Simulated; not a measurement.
# B2N3Ce3Ni2, PBE: a self-consistent calculation at fixed positions

Program: an electronic-structure code (development build), plane waves with its own PAW datasets. The cell matches entry 1510978 of the Crystallography Open Database, at 1.046 times its volume per atom.

## Input

Lengths are in Å, energies in eV and positions fractional. Keys for the starting density, mixing and convergence are left out.

```yaml
crystal:
  lattice:
    - [0.0, 3.636014, 0.0]
    - [3.636014, 0.0, 0.0]
    - [1.818007, 1.818007, -10.295288]
  atoms:
    - { symbol: B, position: [0.19767, 0.19767, 0.60466] }
    - { symbol: B, position: [0.80233, 0.80233, 0.39534] }
    - { symbol: "N", position: [0.11431, 0.11431, 0.77138] }
    - { symbol: "N", position: [0.88569, 0.88569, 0.22862] }
    - { symbol: Ce, position: [0.37306, 0.37306, 0.25388] }
    - { symbol: Ce, position: [0.62694, 0.62694, 0.74612] }
    - { symbol: "N", position: [0.5, 0.5, 0.0] }
    - { symbol: Ce, position: [0.0, 0.0, 0.0] }
    - { symbol: Ni, position: [0.25, 0.75, 0.5] }
    - { symbol: Ni, position: [0.75, 0.25, 0.5] }
kpoints:
  mp_grid: { grid: [5, 5, 2], shift: [0.5, 0.5, 0.0] }
magnetization:
  spin_polarized: false
scf:
  occupations: { method: fermi_dirac }
  lower_state_search: "off"
hamiltonian:
  pseudopotentials: { kind: paw }
  xc: pbe
basis:
  ecutwfc: 420
```

## Result

- Free energy: -32880.5171 eV per cell, -3288.0517 eV per atom (its zero depends on the PAW datasets)
- Energy extrapolated to zero smearing: -32880.2939 eV per cell
- Valence electrons: 93
- k-points at the start of the run: 18
- Spin: not polarised

Electrons near each atom are the smooth valence density's integral over a sphere (radii in Å: B 1.15, N 1.02, Ce 1.40, Ni 1.38). The spheres may overlap, only waves up to 11 Å⁻¹ are summed, and the values aren't ionic charges.

| Atom | Electrons |
|---|---|
| B 1 | 2.96 |
| B 2 | 2.96 |
| N 3 | 4.87 |
| N 4 | 4.87 |
| Ce 5 | 9.39 |
| Ce 6 | 9.39 |
| N 7 | 4.72 |
| Ce 8 | 9.48 |
| Ni 9 | 18.15 |
| Ni 10 | 18.15 |

Long-wave Fourier components of the smooth valence density, as its integral over the cell times exp(-iG·r), in electrons:

| h k l | d, Å | Re | Im |
|---|---|---|---|
| 0 0 1 | 10.295 | -22.9 | 0.00 |
| 0 0 2 | 5.148 | 21.2 | 0.00 |
| 0 1 0 | 3.581 | 0.66 | 0.00 |
| 0 1 1 | 3.581 | 0.66 | 0.00 |
| 1 0 0 | 3.581 | 0.66 | 0.00 |
| 1 0 1 | 3.581 | 0.66 | 0.00 |
| 0 0 3 | 3.432 | -20.4 | 0.00 |
| 0 1 2 | 3.213 | 2.53 | 0.00 |
| 0 1 -1 | 3.213 | 2.52 | 0.00 |
| 1 0 2 | 3.213 | 2.53 | 0.00 |
| 1 0 -1 | 3.213 | 2.52 | 0.00 |
| 0 1 3 | 2.726 | 2.19 | 0.00 |
| 0 1 -2 | 2.726 | 2.19 | 0.00 |
| 1 0 3 | 2.726 | 2.19 | 0.00 |

This state isn't known to be the ground state.
